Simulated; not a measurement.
# La2Os4, PBE: a self-consistent calculation at fixed positions

Program: an electronic-structure code (development build), plane waves with its own PAW datasets. The cell is strained, with displaced atoms. It was generated, and needn't be a real material.

## Input

Lengths are in Å, energies in eV and positions fractional. Keys for the starting density, mixing and convergence are left out.

```yaml
crystal:
  lattice:
    - [-0.060866, 3.837226, 4.045208]
    - [3.81252, 0.068562, 3.91578]
    - [3.918806, 3.814085, -0.037724]
  atoms:
    - { symbol: La, position: [0.995359, 0.989225, 0.004611] }
    - { symbol: La, position: [0.271311, 0.249036, 0.254899] }
    - { symbol: Os, position: [0.614821, 0.633555, 0.635059], spin: 2, spin_axis: [0.56253, 0.23146, -0.79372] }
    - { symbol: Os, position: [0.133479, 0.629407, 0.64505], spin: 2, spin_axis: [-0.58942, -0.26973, -0.76147] }
    - { symbol: Os, position: [0.601745, 0.622535, 0.15014], spin: 2, spin_axis: [-0.15825, -0.44226, -0.88281] }
    - { symbol: Os, position: [0.62172, 0.149305, 0.59598], spin: 2, spin_axis: [-0.0793, -0.20804, -0.9749] }
kpoints:
  mp_grid: { grid: [4, 4, 4], shift: [0.0, 0.0, 0.0] }
magnetization:
  noncollinear: true
  spin_orbit: false
scf:
  occupations: { method: fermi_dirac, width: 0.1352 }
hamiltonian:
  pseudopotentials: { kind: paw }
  xc: pbe
basis:
  ecutwfc: 420
```

## Result

- Free energy: -58038.2930 eV per cell, -9673.0488 eV per atom (its zero depends on the PAW datasets)
- Energy extrapolated to zero smearing: -58038.0917 eV per cell
- Valence electrons: 86
- k-points at the start of the run: 64
- Spin: spinor wavefunctions, with every site's spin moment under 0.01 μB

Electrons near each atom are the smooth valence density's integral over a sphere (radii in Å: La 1.40, Os 1.40). The spheres may overlap, only waves up to 11 Å⁻¹ are summed, and the values aren't ionic charges.

| Atom | Electrons |
|---|---|
| La 1 | 8.39 |
| La 2 | 8.42 |
| Os 3 | 14.87 |
| Os 4 | 14.85 |
| Os 5 | 14.90 |
| Os 6 | 14.92 |

Long-wave Fourier components of the smooth valence density, as its integral over the cell times exp(-iG·r), in electrons:

| h k l | d, Å | Re | Im |
|---|---|---|---|
| 1 0 0 | 4.573 | -13.9 | 8.27 |
| 0 0 1 | 4.538 | -12.0 | 8.97 |
| 1 1 1 | 4.485 | -10.2 | -9.14 |
| 0 1 0 | 4.380 | -11.3 | 10.3 |
| 1 1 0 | 3.996 | 4.44 | 1.37 |
| 0 1 1 | 3.893 | -1.80 | 0.44 |
| 1 0 1 | 3.790 | 4.45 | 1.02 |
| 1 0 -1 | 2.850 | 7.42 | -3.68 |
| 2 1 1 | 2.783 | 6.82 | 3.26 |
| 1 1 2 | 2.733 | 5.97 | 0.96 |
| 1 2 1 | 2.731 | 6.37 | -0.05 |
| 0 1 -1 | 2.718 | 7.02 | 2.58 |
| 1 -1 0 | 2.699 | 6.36 | 0.20 |
| 2 1 0 | 2.434 | 11.2 | 14.3 |

This state isn't known to be the ground state.
